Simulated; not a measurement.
# LaGe, a composed functional: a self-consistent calculation at fixed positions

Program: an electronic-structure code (development build), plane waves with its own PAW datasets. The cell is a known structure type with other elements put in, at an estimated volume. It was generated, and needn't be a real material.

## Input

Lengths are in Å, energies in eV and positions fractional. Keys for the starting density, mixing and convergence are left out.

```yaml
crystal:
  lattice:
    - [0.0, 3.008888, 3.008888]
    - [3.008888, 0.0, 3.008888]
    - [3.008888, 3.008888, 0.0]
  atoms:
    - { symbol: La, position: [0.0, 0.0, 0.0] }
    - { symbol: Ge, position: [0.5, 0.5, 0.5] }
kpoints:
  mp_grid: { grid: [5, 5, 5], shift: [0.0, 0.0, 0.0] }
magnetization:
  spin_polarized: false
scf:
  occupations: { method: gaussian, width: 0.2985 }
  lower_state_search: "off"
hamiltonian:
  pseudopotentials: { kind: paw }
  xc: { exchange: r2scan, correlation: pbe }
basis:
  ecutwfc: 500
```

## Result

- Free energy: -10567.6864 eV per cell, -5283.8432 eV per atom (its zero depends on the PAW datasets)
- Energy extrapolated to zero smearing: -10567.6379 eV per cell
- Valence electrons: 25
- k-points at the start of the run: 10
- Spin: not polarised

Electrons near each atom are the smooth valence density's integral over a sphere (radii in Å: La 1.40, Ge 1.40). The spheres may overlap, only waves up to 11 Å⁻¹ are summed, and the values aren't ionic charges.

| Atom | Electrons |
|---|---|
| La 1 | 8.23 |
| Ge 2 | 13.10 |

Long-wave Fourier components of the smooth valence density, as the integral over the cell of the density times exp(-iG·r), in electrons:

| h k l | d, Å | Re | Im |
|---|---|---|---|
| 0 1 0 | 3.474 | -5.57 | 0.00 |
| 1 0 0 | 3.474 | -5.57 | 0.00 |
| 1 1 1 | 3.474 | -5.57 | 0.00 |
| 0 0 1 | 3.474 | -5.57 | 0.00 |
| 0 1 1 | 3.009 | 13.7 | 0.00 |
| 1 0 1 | 3.009 | 13.7 | 0.00 |
| 1 1 0 | 3.009 | 13.7 | 0.00 |
| 0 1 -1 | 2.128 | 9.37 | 0.00 |
| 1 0 -1 | 2.128 | 9.37 | 0.00 |
| 1 1 2 | 2.128 | 9.37 | 0.00 |
| 1 2 1 | 2.128 | 9.37 | 0.00 |
| 1 -1 0 | 2.128 | 9.37 | 0.00 |
| 2 1 1 | 2.128 | 9.37 | 0.00 |
| 0 2 1 | 1.814 | -5.75 | 0.00 |

This state isn't known to be the ground state.
